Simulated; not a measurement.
# Sr3Pd4In2, r2SCAN: a self-consistent calculation at fixed positions

Program: an electronic-structure code (development build), plane waves with its own PAW datasets. The cell is a crystal's, with a point defect. It was generated, and needn't be a real material.

## Input

Lengths are in Å, energies in eV and positions fractional. Keys for the starting density, mixing and convergence are left out.

```yaml
crystal:
  lattice:
    - [-0.006158, 6.106325, 0.019258]
    - [5.277323, -3.058513, 0.00513]
    - [1.953162, -0.027757, -8.081378]
  atoms:
    - { symbol: Sr, position: [0.813437, 0.302744, 0.852057] }
    - { symbol: Sr, position: [0.538844, 0.348944, 0.339019] }
    - { symbol: Sr, position: [0.227868, 0.725756, 0.146058] }
    - { symbol: Pd, position: [0.258733, 0.260693, 0.993034] }
    - { symbol: Pd, position: [0.001545, 0.733112, 0.50839] }
    - { symbol: Pd, position: [0.740997, 0.73874, 0.979084] }
    - { symbol: Pd, position: [0.028825, 0.280909, 0.491397] }
    - { symbol: In, position: [0.165033, 0.00429, 0.759539] }
    - { symbol: In, position: [0.864348, 0.9724, 0.273612] }
kpoints:
  mp_grid: { grid: [4, 4, 3], shift: [0.0, 0.0, 0.5] }
magnetization:
  spin_polarized: false
scf:
  occupations: { method: fermi_dirac }
  lower_state_search: "off"
hamiltonian:
  pseudopotentials: { kind: paw }
  xc: r2scan
basis:
  ecutwfc: 500
```

## Result

- Free energy: -49835.9395 eV per cell, -5537.3266 eV per atom (its zero depends on the PAW datasets)
- Energy extrapolated to zero smearing: -49835.8676 eV per cell
- Valence electrons: 128
- k-points at the start of the run: 26
- Spin: not polarised

Electrons near each atom are the smooth valence density's integral over a sphere (radii in Å: Sr 1.40, Pd 1.40, In 1.40). The spheres may overlap, only waves up to 11 Å⁻¹ are summed, and the values aren't ionic charges.

| Atom | Electrons |
|---|---|
| Sr 1 | 8.01 |
| Sr 2 | 8.02 |
| Sr 3 | 8.03 |
| Pd 4 | 17.26 |
| Pd 5 | 17.25 |
| Pd 6 | 17.23 |
| Pd 7 | 17.20 |
| In 8 | 11.52 |
| In 9 | 11.54 |

Long-wave Fourier components of the smooth valence density, as its integral over the cell times exp(-iG·r), in electrons:

| h k l | d, Å | Re | Im |
|---|---|---|---|
| 0 0 1 | 8.087 | 4.63 | -4.24 |
| 1 -1 0 | 5.248 | 31.2 | -8.37 |
| 1 0 0 | 5.246 | 38.3 | -2.84 |
| 0 1 0 | 5.130 | 6.43 | -3.69 |
| 0 1 1 | 4.874 | 6.79 | 5.17 |
| 1 -1 -1 | 4.676 | 10.7 | 4.06 |
| 1 0 1 | 4.648 | -20.5 | 5.09 |
| 1 0 -1 | 4.190 | -31.0 | -4.88 |
| 1 -1 1 | 4.172 | 31.1 | -0.07 |
| 0 0 2 | 4.043 | 31.4 | 14.2 |
| 0 1 -1 | 3.938 | -2.57 | -0.02 |
| 0 1 2 | 3.609 | -5.81 | -0.18 |
| 1 -1 -2 | 3.415 | 14.0 | -4.70 |
| 1 0 2 | 3.394 | 2.13 | -3.53 |

This state isn't known to be the ground state.
